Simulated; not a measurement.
# Ba2WIrO6, PBE: a self-consistent calculation at fixed positions

Program: an electronic-structure code (development build), plane waves with its own PAW datasets. The cell is a known structure type with other elements put in, then strained and with its atoms displaced. It was generated, and needn't be a real material.

## Input

Lengths are in Å, energies in eV and positions fractional. Keys for the starting density, mixing and convergence are left out.

```yaml
crystal:
  lattice:
    - [0.007722, 4.043885, 4.039834]
    - [4.066017, 0.003327, 4.044229]
    - [4.065855, 4.048118, 0.003489]
  atoms:
    - { symbol: Ba, position: [0.241388, 0.253705, 0.253858] }
    - { symbol: Ba, position: [0.752956, 0.741143, 0.74974] }
    - { symbol: W, position: [0.001051, 0.005334, 0.9981] }
    - { symbol: Ir, position: [0.50722, 0.494573, 0.501402] }
    - { symbol: O, position: [0.751763, 0.253542, 0.244854] }
    - { symbol: O, position: [0.249965, 0.752466, 0.250173] }
    - { symbol: O, position: [0.250468, 0.756198, 0.746571] }
    - { symbol: O, position: [0.74997, 0.247248, 0.747541] }
    - { symbol: O, position: [0.243128, 0.24163, 0.761273] }
    - { symbol: O, position: [0.754642, 0.747444, 0.249917] }
kpoints:
  mp_grid: { grid: [4, 4, 4], shift: [0.5, 0.0, 0.0] }
magnetization:
  spin_polarized: false
scf:
  occupations: { method: fermi_dirac }
  lower_state_search: "off"
hamiltonian:
  pseudopotentials: { kind: paw }
  xc: pbe
basis:
  ecutwfc: 420
```

## Result

- Free energy: -37629.0300 eV per cell, -3762.9030 eV per atom (its zero depends on the PAW datasets)
- Energy extrapolated to zero smearing: -37628.9229 eV per cell
- Valence electrons: 87
- k-points at the start of the run: 32
- Spin: not polarised

Electrons near each atom are the smooth valence density's integral over a sphere (radii in Å: Ba 1.40, W 1.40, Ir 1.40, O 0.95). The spheres may overlap, only waves up to 11 Å⁻¹ are summed, and the values aren't ionic charges.

| Atom | Electrons |
|---|---|
| Ba 1 | 7.43 |
| Ba 2 | 7.43 |
| W 3 | 12.94 |
| Ir 4 | 16.37 |
| O 5 | 5.74 |
| O 6 | 5.72 |
| O 7 | 5.72 |
| O 8 | 5.75 |
| O 9 | 5.75 |
| O 10 | 5.73 |

Long-wave Fourier components of the smooth valence density, as its integral over the cell times exp(-iG·r), in electrons:

| h k l | d, Å | Re | Im |
|---|---|---|---|
| 1 1 1 | 4.681 | -2.77 | -0.01 |
| 0 1 0 | 4.676 | -3.03 | -0.76 |
| 0 0 1 | 4.675 | -2.81 | 0.21 |
| 1 0 0 | 4.669 | -2.11 | 0.53 |
| 0 1 1 | 4.062 | 21.3 | 0.17 |
| 1 0 1 | 4.044 | 21.3 | -0.84 |
| 1 1 0 | 4.040 | 21.4 | -1.68 |
| 1 1 2 | 2.869 | 13.8 | -0.85 |
| 1 2 1 | 2.867 | 13.8 | 0.04 |
| 1 -1 0 | 2.863 | 13.7 | -0.99 |
| 1 0 -1 | 2.862 | 13.8 | -0.42 |
| 0 1 -1 | 2.859 | 13.7 | -0.79 |
| 2 1 1 | 2.858 | 13.7 | -0.95 |
| 1 2 2 | 2.450 | -3.17 | -0.34 |

This state isn't known to be the ground state.
